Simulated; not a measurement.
# Ge2Al2Nd, r2SCAN +U: a self-consistent calculation at fixed positions

Program: an electronic-structure code (development build), plane waves with its own PAW datasets. The cell is strained, with displaced atoms. It was generated, and needn't be a real material.

## Input

Lengths are in Å, energies in eV and positions fractional. Keys for the starting density, mixing and convergence are left out.

```yaml
crystal:
  lattice:
    - [2.196325, 3.815696, 0.003011]
    - [-2.19813, 3.816738, 0.002353]
    - [0.001054, 0.004956, 7.053788]
  atoms:
    - { symbol: Ge, position: [0.340509, 0.352108, 0.258459] }
    - { symbol: Ge, position: [0.640546, 0.681035, 0.743565] }
    - { symbol: Al, position: [0.314859, 0.294689, 0.652732] }
    - { symbol: Al, position: [0.69335, 0.650177, 0.358794] }
    - { symbol: Nd, position: [0.967883, 0.038675, 0.993107] }
kpoints:
  mp_grid: { grid: [5, 5, 3], shift: [0.5, 0.5, 0.0] }
magnetization:
  spin_polarized: true
scf:
  occupations: { method: fermi_dirac, width: 0.061 }
hamiltonian:
  pseudopotentials: { kind: paw }
  xc: r2scan
  hubbard:
    projectors: all-electron-ortho-atomic
    sites: [{ species: Nd, l: f, u_eff: 7.14 }]
basis:
  ecutwfc: 500
```

## Result

- Free energy: -17033.5215 eV per cell, -3406.7043 eV per atom (its zero depends on the PAW datasets)
- Energy extrapolated to zero smearing: -17033.5090 eV per cell
- Valence electrons: 48
- k-points at the start of the run: 38
- Spin: collinear
- Total spin moment of the cell: about 3.3 μB

Electrons near each atom are the smooth valence density's integral over a sphere (radii in Å: Ge 1.40, Al 1.40, Nd 1.40). The spheres may overlap, only waves up to 11 Å⁻¹ are summed, and the values aren't ionic charges. The spin moments are the program's own, from other spheres that don't overlap.

| Atom | Electrons | Spin moment, μB |
|---|---|---|
| Ge 1 | 13.09 | -0.01 |
| Ge 2 | 13.16 | -0.01 |
| Al 3 | 1.95 | 0.00 |
| Al 4 | 1.93 | 0.00 |
| Nd 5 | 11.43 | 3.09 |

Eigenvalues of the Hubbard occupation matrices (spin up; spin down):

- Nd 5 4f: 0.00 0.00 0.01 0.01 1.00 1.00 1.00; 0.00 0.00 0.00 0.00 0.00 0.01 0.01

Long-wave Fourier components of the smooth valence density, as its integral over the cell times exp(-iG·r), in electrons:

| h k l | d, Å | Re | Im |
|---|---|---|---|
| 0 0 1 | 7.054 | 7.92 | 0.62 |
| 1 1 0 | 3.816 | -1.70 | -0.15 |
| 0 1 0 | 3.809 | -3.97 | -0.99 |
| 1 0 0 | 3.808 | -5.49 | 0.92 |
| 0 0 2 | 3.527 | -13.9 | 0.98 |
| 1 1 1 | 3.358 | 26.4 | -1.01 |
| 1 1 -1 | 3.354 | -9.96 | 0.35 |
| 0 1 1 | 3.352 | -8.62 | 0.62 |
| 1 0 1 | 3.352 | -7.67 | 0.85 |
| 0 1 -1 | 3.351 | 24.5 | -4.04 |
| 1 0 -1 | 3.349 | 23.7 | 2.29 |
| 1 1 2 | 2.592 | 11.0 | -0.01 |
| 1 0 2 | 2.589 | 16.5 | 2.06 |
| 0 1 2 | 2.588 | 15.3 | -2.07 |

This state isn't known to be the ground state. An open f shell has many self-consistent states, and a run often ends in a higher one.
